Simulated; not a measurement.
# Ce2N4, a composed functional: a self-consistent calculation at fixed positions

Program: an electronic-structure code (development build), plane waves with its own PAW datasets. The cell is a known structure type with other elements put in, then strained and with its atoms displaced. It was generated, and needn't be a real material.

## Input

Lengths are in Å, energies in eV and positions fractional. Keys for the starting density, mixing and convergence are left out.

```yaml
crystal:
  lattice:
    - [-0.009067, 3.351549, 0.011431]
    - [3.635277, -0.009871, 0.004842]
    - [1.805062, 1.650164, -5.982912]
  atoms:
    - { symbol: Ce, position: [0.315889, 0.34996, 0.314633], spin: 1.0 }
    - { symbol: Ce, position: [0.655301, 0.601399, 0.706269], spin: 1.0 }
    - { symbol: "N", position: [0.005451, 0.975988, 0.016307] }
    - { symbol: "N", position: [0.020777, 0.546592, 0.97452] }
    - { symbol: "N", position: [0.145806, 0.137846, 0.687503] }
    - { symbol: "N", position: [0.849322, 0.825388, 0.314481] }
kpoints:
  mp_grid: { grid: [3, 3, 2], shift: [0, 0, 0] }
magnetization:
  spin_polarized: true
scf:
  occupations: { method: fermi_dirac }
hamiltonian:
  pseudopotentials: { kind: paw }
  xc: { exchange: pbe, correlation: pbe, exx: { coeff: 0.135 } }
basis:
  ecutwfc: 420
```

## Result

The hybrid ran on the mesh above. Its free energy and density were then corrected to a 6×5×3 mesh, by adding the change that a PBE run showed between the two meshes.

- Free energy: -14689.1655 eV per cell, -2448.1942 eV per atom (its zero depends on the PAW datasets)
- Valence electrons: 44
- k-points at the start of the run: 10
- Spin: collinear, with every site's spin moment under 0.01 μB

Electrons near each atom are the smooth valence density's integral over a sphere (radii in Å: Ce 1.40, N 1.02). The spheres may overlap, only waves up to 11 Å⁻¹ are summed, and the values aren't ionic charges.

| Atom | Electrons |
|---|---|
| Ce 1 | 9.53 |
| Ce 2 | 9.57 |
| N 3 | 4.61 |
| N 4 | 4.87 |
| N 5 | 4.90 |
| N 6 | 4.90 |

Long-wave Fourier components of the smooth valence density, as its integral over the cell times exp(-iG·r), in electrons:

| h k l | d, Å | Re | Im |
|---|---|---|---|
| 0 0 1 | 5.991 | -0.72 | 0.74 |
| 0 1 0 | 3.481 | -3.80 | 0.78 |
| 0 1 1 | 3.476 | -0.90 | 0.62 |
| 1 0 0 | 3.233 | 6.39 | -1.01 |
| 1 0 1 | 3.222 | 3.85 | -0.45 |
| 0 0 2 | 2.995 | -5.24 | 1.39 |
| 0 1 -1 | 2.692 | 0.43 | 2.68 |
| 0 1 2 | 2.685 | 0.97 | -0.82 |
| 1 0 -1 | 2.576 | 6.16 | 0.25 |
| 1 0 2 | 2.559 | 5.64 | -0.38 |
| 1 -1 0 | 2.471 | 11.2 | -1.77 |
| 1 1 1 | 2.457 | 11.3 | 2.42 |
| 1 -1 -1 | 2.287 | -4.76 | 0.02 |
| 1 -1 1 | 2.281 | -2.75 | -1.08 |

This state isn't known to be the ground state. An open f shell has many self-consistent states, and a run often ends in a higher one.
